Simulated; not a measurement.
# Te4Au2Cl2, a composed functional: a self-consistent calculation at fixed positions

Program: an electronic-structure code (development build), plane waves with its own PAW datasets. The cell matches entry 1510090 of the Crystallography Open Database, at 1.030 times its volume per atom.

## Input

Lengths are in Å, energies in eV and positions fractional. Keys for the starting density, mixing and convergence are left out.

```yaml
crystal:
  lattice:
    - [4.060364, 0.0, 0.0]
    - [2.030182, -5.993077, 0.0]
    - [0.0, 0.0, -8.861088]
  atoms:
    - { symbol: Te, position: [0.61077, 0.77846, 0.94839] }
    - { symbol: Te, position: [0.38923, 0.22154, 0.44839] }
    - { symbol: Te, position: [0.38923, 0.22154, 0.05161] }
    - { symbol: Te, position: [0.61077, 0.77846, 0.55161] }
    - { symbol: Au, position: [0.08659, 0.82682, 0.75] }
    - { symbol: Au, position: [0.91341, 0.17318, 0.25] }
    - { symbol: Cl, position: [0.8391, 0.3218, 0.75] }
    - { symbol: Cl, position: [0.1609, 0.6782, 0.25] }
kpoints:
  mp_grid: { grid: [3, 2, 1], shift: [0, 0, 0] }
magnetization:
  spin_polarized: false
scf:
  occupations: { method: fermi_dirac }
hamiltonian:
  pseudopotentials: { kind: paw }
  xc: { exchange: pbe, correlation: pbe, exx: { coeff: 0.422 } }
basis:
  ecutwfc: 420
```

## Result

The hybrid ran on the mesh above. Its free energy and density were then corrected to a 5×3×2 mesh, by adding the change that a PBE run showed between the two meshes.

- Free energy: -56406.5699 eV per cell, -7050.8212 eV per atom (its zero depends on the PAW datasets)
- Valence electrons: 116
- k-points at the start of the run: 4
- Spin: not polarised

Electrons near each atom are the smooth valence density's integral over a sphere (radii in Å: Te 1.40, Au 1.40, Cl 1.28). The spheres may overlap, only waves up to 11 Å⁻¹ are summed, and the values aren't ionic charges.

| Atom | Electrons |
|---|---|
| Te 1 | 13.98 |
| Te 2 | 13.98 |
| Te 3 | 13.98 |
| Te 4 | 13.98 |
| Au 5 | 17.89 |
| Au 6 | 17.89 |
| Cl 7 | 6.20 |
| Cl 8 | 6.20 |

Long-wave Fourier components of the smooth valence density, as its integral over the cell times exp(-iG·r), in electrons:

| h k l | d, Å | Re | Im |
|---|---|---|---|
| 0 1 0 | 5.993 | 19.8 | 0.00 |
| 0 1 1 | 4.964 | -33.7 | 0.00 |
| 0 1 -1 | 4.964 | 33.7 | 0.00 |
| 0 0 2 | 4.431 | -2.12 | 0.00 |
| 1 0 0 | 3.846 | -5.40 | 0.00 |
| 1 1 0 | 3.846 | -5.41 | 0.00 |
| 0 1 2 | 3.563 | -2.54 | 0.00 |
| 0 1 -2 | 3.563 | -2.54 | 0.00 |
| 1 0 1 | 3.528 | -2.11 | 0.00 |
| 1 0 -1 | 3.528 | 2.11 | 0.00 |
| 1 1 1 | 3.528 | 2.11 | 0.00 |
| 1 1 -1 | 3.528 | -2.11 | 0.00 |
| 0 2 0 | 2.997 | -52.7 | 0.00 |
| 1 0 2 | 2.904 | -45.1 | 0.00 |

This state isn't known to be the ground state.
